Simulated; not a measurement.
# Ni4Ho2, a composed functional: a self-consistent calculation at fixed positions

Program: an electronic-structure code (development build), plane waves with its own PAW datasets. The cell is a known structure type with other elements put in, then strained and with its atoms displaced. It was generated, and needn't be a real material.

## Input

Lengths are in Å, energies in eV and positions fractional. Keys for the starting density, mixing and convergence are left out.

```yaml
crystal:
  lattice:
    - [-0.010597, 3.627959, 3.681317]
    - [3.67057, -0.020997, 3.691717]
    - [3.638102, 3.605891, 0.011471]
  atoms:
    - { symbol: Ni, position: [0.619626, 0.642519, 0.631762] }
    - { symbol: Ni, position: [0.085266, 0.676685, 0.600085] }
    - { symbol: Ni, position: [0.665413, 0.615386, 0.103167] }
    - { symbol: Ni, position: [0.577476, 0.085774, 0.69818] }
    - { symbol: Ho, position: [0.018059, 0.920331, 0.0142] }
    - { symbol: Ho, position: [0.27543, 0.232029, 0.245551] }
kpoints:
  mp_grid: { grid: [4, 4, 4], shift: [0.5, 0.0, 0.0] }
magnetization:
  spin_polarized: false
scf:
  occupations: { method: fermi_dirac }
  lower_state_search: standard
hamiltonian:
  pseudopotentials: { kind: paw }
  xc: { exchange: r2scan, correlation: pbe }
basis:
  ecutwfc: 500
```

## Result

- Free energy: -46031.3531 eV per cell, -7671.8922 eV per atom (its zero depends on the PAW datasets)
- Energy extrapolated to zero smearing: -46030.9426 eV per cell
- Valence electrons: 114
- k-points at the start of the run: 32
- Spin: not polarised

Electrons near each atom are the smooth valence density's integral over a sphere (radii in Å: Ni 1.38, Ho 1.40). The spheres may overlap, only waves up to 11 Å⁻¹ are summed, and the values aren't ionic charges.

| Atom | Electrons |
|---|---|
| Ni 1 | 17.70 |
| Ni 2 | 17.68 |
| Ni 3 | 17.71 |
| Ni 4 | 17.70 |
| Ho 5 | 19.06 |
| Ho 6 | 19.01 |

Long-wave Fourier components of the smooth valence density, as its integral over the cell times exp(-iG·r), in electrons:

| h k l | d, Å | Re | Im |
|---|---|---|---|
| 0 1 0 | 4.246 | 1.29 | 20.1 |
| 1 0 0 | 4.230 | -5.98 | 5.33 |
| 1 1 1 | 4.213 | -3.54 | -3.31 |
| 0 0 1 | 4.196 | 1.06 | 8.13 |
| 1 1 0 | 3.681 | -11.7 | 4.63 |
| 0 1 1 | 3.659 | -5.62 | 3.73 |
| 1 0 1 | 3.627 | -6.79 | -2.20 |
| 1 2 1 | 2.603 | 21.2 | 5.59 |
| 1 -1 0 | 2.591 | 22.8 | -19.8 |
| 1 0 -1 | 2.587 | 21.4 | 10.7 |
| 2 1 1 | 2.584 | 22.9 | -2.12 |
| 0 1 -1 | 2.583 | 23.6 | -6.15 |
| 1 1 2 | 2.561 | 22.7 | 1.97 |
| 1 2 0 | 2.221 | 13.8 | 39.1 |

This state isn't known to be the ground state.
